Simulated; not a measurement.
# O6RbBrAs4, LDA: a self-consistent calculation at fixed positions

Program: an electronic-structure code (development build), plane waves with its own PAW datasets. The cell is a known structure type with other elements put in, then strained and with its atoms displaced. It was generated, and needn't be a real material.

## Input

Lengths are in Å, energies in eV and positions fractional. Keys for the starting density, mixing and convergence are left out.

```yaml
crystal:
  lattice:
    - [5.392511, 0.032314, 0.032851]
    - [-2.668271, 4.561321, 0.078601]
    - [0.055543, 0.185524, 9.274027]
  atoms:
    - { symbol: O, position: [0.499522, 0.01312, 0.319085] }
    - { symbol: O, position: [0.502498, 0.516023, 0.304687] }
    - { symbol: O, position: [0.981687, 0.486012, 0.32463] }
    - { symbol: O, position: [0.97686, 0.475145, 0.6844] }
    - { symbol: O, position: [0.46773, 0.469963, 0.69781] }
    - { symbol: O, position: [0.496382, 0.982449, 0.704382] }
    - { symbol: Rb, position: [0.012872, 0.015907, 0.511128] }
    - { symbol: Br, position: [0.016097, 0.013867, 0.005167] }
    - { symbol: As, position: [0.32352, 0.671934, 0.221182] }
    - { symbol: As, position: [0.669046, 0.320965, 0.21781] }
    - { symbol: As, position: [0.318293, 0.682212, 0.791759] }
    - { symbol: As, position: [0.687756, 0.354116, 0.793926] }
kpoints:
  mp_grid: { grid: [4, 4, 2], shift: [0.0, 0.0, 0.5] }
magnetization:
  spin_polarized: false
scf:
  occupations: { method: gaussian, width: 0.0819 }
  lower_state_search: "off"
hamiltonian:
  pseudopotentials: { kind: paw }
  xc: lda
basis:
  ecutwfc: 420
```

## Result

- Free energy: -28289.8985 eV per cell, -2357.4915 eV per atom (its zero depends on the PAW datasets)
- Energy extrapolated to zero smearing: -28289.8985 eV per cell
- Valence electrons: 112
- k-points at the start of the run: 16
- Spin: not polarised

Electrons near each atom are the smooth valence density's integral over a sphere (radii in Å: O 0.95, Rb 1.40, Br 1.40, As 1.40). The spheres may overlap, only waves up to 11 Å⁻¹ are summed, and the values aren't ionic charges.

| Atom | Electrons |
|---|---|
| O 1 | 5.85 |
| O 2 | 5.78 |
| O 3 | 5.74 |
| O 4 | 5.80 |
| O 5 | 5.70 |
| O 6 | 5.92 |
| Rb 7 | 7.42 |
| Br 8 | 6.00 |
| As 9 | 15.08 |
| As 10 | 15.38 |
| As 11 | 15.45 |
| As 12 | 15.17 |

Long-wave Fourier components of the smooth valence density, as its integral over the cell times exp(-iG·r), in electrons:

| h k l | d, Å | Re | Im |
|---|---|---|---|
| 0 0 1 | 9.268 | -1.59 | 0.33 |
| 1 0 0 | 4.669 | -20.6 | -0.83 |
| 0 0 2 | 4.634 | -55.0 | 3.84 |
| 1 -1 0 | 4.622 | -27.7 | -0.86 |
| 0 1 0 | 4.574 | -22.9 | -1.51 |
| 1 0 1 | 4.223 | -2.59 | 1.99 |
| 0 1 1 | 4.170 | -3.06 | 0.14 |
| 1 -1 -1 | 4.153 | -3.47 | -1.10 |
| 1 0 -1 | 4.119 | -3.88 | -1.75 |
| 1 -1 1 | 4.119 | -2.44 | -0.75 |
| 0 1 -1 | 4.037 | -1.75 | 1.55 |
| 1 0 2 | 3.341 | 32.0 | -2.62 |
| 0 1 2 | 3.324 | 30.7 | -3.35 |
| 1 -1 -2 | 3.290 | 34.0 | 4.11 |

This state isn't known to be the ground state.
